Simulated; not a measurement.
# Lu2Cl2O4H4, r2SCAN: a self-consistent calculation at fixed positions

Program: an electronic-structure code (development build), plane waves with its own PAW datasets. The cell is strained, with displaced atoms. It was generated, and needn't be a real material.

## Input

Lengths are in Å, energies in eV and positions fractional. Keys for the starting density, mixing and convergence are left out.

```yaml
crystal:
  lattice:
    - [5.960575, 0.11527, 0.048562]
    - [0.065489, 3.587837, -0.074079]
    - [-1.575735, -0.164917, 6.272945]
  atoms:
    - { symbol: Lu, position: [0.277676, 0.254844, 0.108088] }
    - { symbol: Lu, position: [0.719376, 0.750885, 0.894166] }
    - { symbol: Cl, position: [0.226482, 0.754271, 0.42195] }
    - { symbol: Cl, position: [0.773507, 0.248901, 0.579788] }
    - { symbol: O, position: [0.105327, 0.749236, 0.907651] }
    - { symbol: O, position: [0.892715, 0.252541, 0.091009] }
    - { symbol: H, position: [0.133261, 0.754429, 0.767786] }
    - { symbol: H, position: [0.867751, 0.250684, 0.235126] }
    - { symbol: O, position: [0.542553, 0.747512, 0.160831] }
    - { symbol: O, position: [0.457921, 0.251173, 0.84411] }
    - { symbol: H, position: [0.643659, 0.752621, 0.300335] }
    - { symbol: H, position: [0.356606, 0.254624, 0.702765] }
kpoints:
  mp_grid: { grid: [3, 5, 3], shift: [0.0, 0.0, 0.0] }
magnetization:
  spin_polarized: false
scf:
  occupations: { method: fermi_dirac, width: 0.0115 }
  lower_state_search: "off"
hamiltonian:
  pseudopotentials: { kind: paw }
  xc: r2scan
basis:
  ecutwfc: 500
```

## Result

- Free energy: -34009.1054 eV per cell, -2834.0921 eV per atom (its zero depends on the PAW datasets)
- Energy extrapolated to zero smearing: -34009.1054 eV per cell
- Valence electrons: 92
- k-points at the start of the run: 23
- Spin: not polarised

Electrons near each atom are the smooth valence density's integral over a sphere (radii in Å: Lu 1.40, Cl 1.28, O 0.95, H 0.66). The spheres may overlap, only waves up to 11 Å⁻¹ are summed, and the values aren't ionic charges.

| Atom | Electrons |
|---|---|
| Lu 1 | 22.93 |
| Lu 2 | 22.94 |
| Cl 3 | 6.29 |
| Cl 4 | 6.29 |
| O 5 | 5.96 |
| O 6 | 5.94 |
| H 7 | 1.07 |
| H 8 | 1.02 |
| O 9 | 5.95 |
| O 10 | 5.95 |
| H 11 | 1.07 |
| H 12 | 1.04 |

Long-wave Fourier components of the smooth valence density, as its integral over the cell times exp(-iG·r), in electrons:

| h k l | d, Å | Re | Im |
|---|---|---|---|
| 0 0 1 | 6.281 | 39.8 | -0.24 |
| 1 0 0 | 5.791 | -8.20 | 0.00 |
| 1 0 -1 | 4.865 | 17.0 | 0.21 |
| 1 0 1 | 3.833 | -25.6 | 0.11 |
| 0 1 0 | 3.583 | -0.55 | 0.01 |
| 0 1 -1 | 3.171 | 15.0 | -0.42 |
| 0 0 2 | 3.141 | 10.2 | 0.03 |
| 1 1 0 | 3.084 | -23.6 | 0.23 |
| 1 0 -2 | 3.080 | 25.6 | 0.74 |
| 0 1 1 | 3.057 | -16.0 | 0.42 |
| 1 -1 0 | 3.012 | 23.7 | 0.78 |
| 1 1 -1 | 2.964 | -20.6 | 0.14 |
| 2 0 -1 | 2.901 | -20.6 | -0.71 |
| 2 0 0 | 2.896 | -28.4 | -0.59 |

This state isn't known to be the ground state.
